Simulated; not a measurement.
# F6NiRe, r2SCAN: a self-consistent calculation at fixed positions

Program: an electronic-structure code (development build), plane waves with its own PAW datasets. The cell is a known structure type with other elements put in, at an estimated volume. It was generated, and needn't be a real material.

## Input

Lengths are in Å, energies in eV and positions fractional. Keys for the starting density, mixing and convergence are left out.

```yaml
crystal:
  lattice:
    - [0.0, 3.98483577, 3.98483577]
    - [3.98483577, 0.0, 3.98483577]
    - [3.98483577, 3.98483577, 0.0]
  atoms:
    - { symbol: F, position: [0.788, 0.212, 0.212] }
    - { symbol: F, position: [0.212, 0.788, 0.212] }
    - { symbol: F, position: [0.212, 0.788, 0.788] }
    - { symbol: F, position: [0.788, 0.212, 0.788] }
    - { symbol: F, position: [0.212, 0.212, 0.788] }
    - { symbol: F, position: [0.788, 0.788, 0.212] }
    - { symbol: Ni, position: [0.0, 0.0, 0.0] }
    - { symbol: Re, position: [0.5, 0.5, 0.5] }
kpoints:
  mp_grid: { grid: [4, 4, 4], shift: [0.0, 0.0, 0.0] }
magnetization:
  spin_polarized: false
scf:
  occupations: { method: fermi_dirac }
  lower_state_search: "off"
hamiltonian:
  pseudopotentials: { kind: paw }
  xc: r2scan
basis:
  ecutwfc: 500
```

## Result

- Free energy: -21575.5598 eV per cell, -2696.9450 eV per atom (its zero depends on the PAW datasets)
- Energy extrapolated to zero smearing: -21575.3064 eV per cell
- Valence electrons: 75
- k-points at the start of the run: 8
- Spin: not polarised

Electrons near each atom are the smooth valence density's integral over a sphere (radii in Å: F 0.96, Ni 1.38, Re 1.40). The spheres may overlap, only waves up to 11 Å⁻¹ are summed, and the values aren't ionic charges.

| Atom | Electrons |
|---|---|
| F 1 | 6.79 |
| F 2 | 6.79 |
| F 3 | 6.79 |
| F 4 | 6.79 |
| F 5 | 6.79 |
| F 6 | 6.79 |
| Ni 7 | 21.53 |
| Re 8 | 12.77 |

Long-wave Fourier components of the smooth valence density, as its integral over the cell times exp(-iG·r), in electrons:

| h k l | d, Å | Re | Im |
|---|---|---|---|
| 0 0 1 | 4.601 | 13.4 | 0.00 |
| 0 1 0 | 4.601 | 13.4 | 0.00 |
| 1 0 0 | 4.601 | 13.4 | 0.00 |
| 1 1 1 | 4.601 | 13.4 | 0.00 |
| 0 1 1 | 3.985 | 38.4 | 0.00 |
| 1 0 1 | 3.985 | 38.4 | 0.00 |
| 1 1 0 | 3.985 | 38.4 | 0.00 |
| 1 2 1 | 2.818 | 12.2 | 0.00 |
| 2 1 1 | 2.818 | 12.2 | 0.00 |
| 0 1 -1 | 2.818 | 12.2 | 0.00 |
| 1 0 -1 | 2.818 | 12.2 | 0.00 |
| 1 1 2 | 2.818 | 12.2 | 0.00 |
| 1 -1 0 | 2.818 | 12.2 | 0.00 |
| 0 1 2 | 2.403 | 3.76 | 0.00 |

This state isn't known to be the ground state.
